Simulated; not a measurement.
# VF6Ge2Cu, PBE: a self-consistent calculation at fixed positions

Program: an electronic-structure code (development build), plane waves with its own PAW datasets. The cell is disordered. It was generated, and needn't be a real material.

## Input

Lengths are in Å, energies in eV and positions fractional. Keys for the starting density, mixing and convergence are left out.

```yaml
crystal:
  lattice:
    - [5.038288, 0.307258, -0.511674]
    - [-0.39786, 5.613807, 0.523152]
    - [0.447736, -1.244101, 4.414837]
  atoms:
    - { symbol: V, position: [0.390218, 0.416126, 0.934425] }
    - { symbol: F, position: [0.231819, 0.022725, 0.069427] }
    - { symbol: F, position: [0.894117, 0.197988, 0.989605] }
    - { symbol: F, position: [0.535667, 0.154417, 0.293174] }
    - { symbol: F, position: [0.740505, 0.204415, 0.627972] }
    - { symbol: F, position: [0.632715, 0.977347, 0.834215] }
    - { symbol: F, position: [0.445408, 0.67455, 0.440261] }
    - { symbol: Ge, position: [0.897299, 0.693584, 0.968493] }
    - { symbol: Ge, position: [0.026014, 0.433988, 0.427908] }
    - { symbol: Cu, position: [0.088484, 0.938202, 0.526755] }
kpoints:
  mp_grid: { grid: [4, 3, 4], shift: [0.5, 0.0, 0.0] }
magnetization:
  spin_polarized: false
scf:
  occupations: { method: fermi_dirac }
  lower_state_search: "off"
hamiltonian:
  pseudopotentials: { kind: paw }
  xc: pbe
basis:
  ecutwfc: 420
```

## Result

- Free energy: -22962.4999 eV per cell, -2296.2500 eV per atom (its zero depends on the PAW datasets)
- Energy extrapolated to zero smearing: -22962.3249 eV per cell
- Valence electrons: 102
- k-points at the start of the run: 24
- Spin: not polarised

Electrons near each atom are the smooth valence density's integral over a sphere (radii in Å: V 1.40, F 0.96, Ge 1.40, Cu 1.40). The spheres may overlap, only waves up to 11 Å⁻¹ are summed, and the values aren't ionic charges.

| Atom | Electrons |
|---|---|
| V 1 | 11.40 |
| F 2 | 6.59 |
| F 3 | 6.63 |
| F 4 | 6.55 |
| F 5 | 6.63 |
| F 6 | 6.62 |
| F 7 | 6.58 |
| Ge 8 | 12.52 |
| Ge 9 | 12.55 |
| Cu 10 | 17.98 |

Long-wave Fourier components of the smooth valence density, as its integral over the cell times exp(-iG·r), in electrons:

| h k l | d, Å | Re | Im |
|---|---|---|---|
| 0 1 0 | 5.552 | 8.73 | -4.31 |
| 1 0 0 | 5.072 | 16.1 | -2.59 |
| 0 0 1 | 4.527 | -2.83 | 3.37 |
| 0 1 -1 | 3.881 | -3.63 | -6.69 |
| 1 -1 0 | 3.787 | -0.66 | -7.55 |
| 1 1 0 | 3.703 | 7.22 | 7.22 |
| 1 0 -1 | 3.412 | -1.91 | 7.76 |
| 1 0 1 | 3.344 | -18.2 | 8.80 |
| 0 1 1 | 3.226 | -7.89 | 1.93 |
| 1 1 -1 | 3.085 | -7.93 | 4.54 |
| 1 -1 1 | 3.080 | 7.50 | 2.05 |
| 0 2 0 | 2.776 | 9.75 | 2.44 |
| 1 -1 -1 | 2.757 | 13.3 | -7.74 |
| 1 1 1 | 2.688 | -21.7 | 16.8 |

This state isn't known to be the ground state.
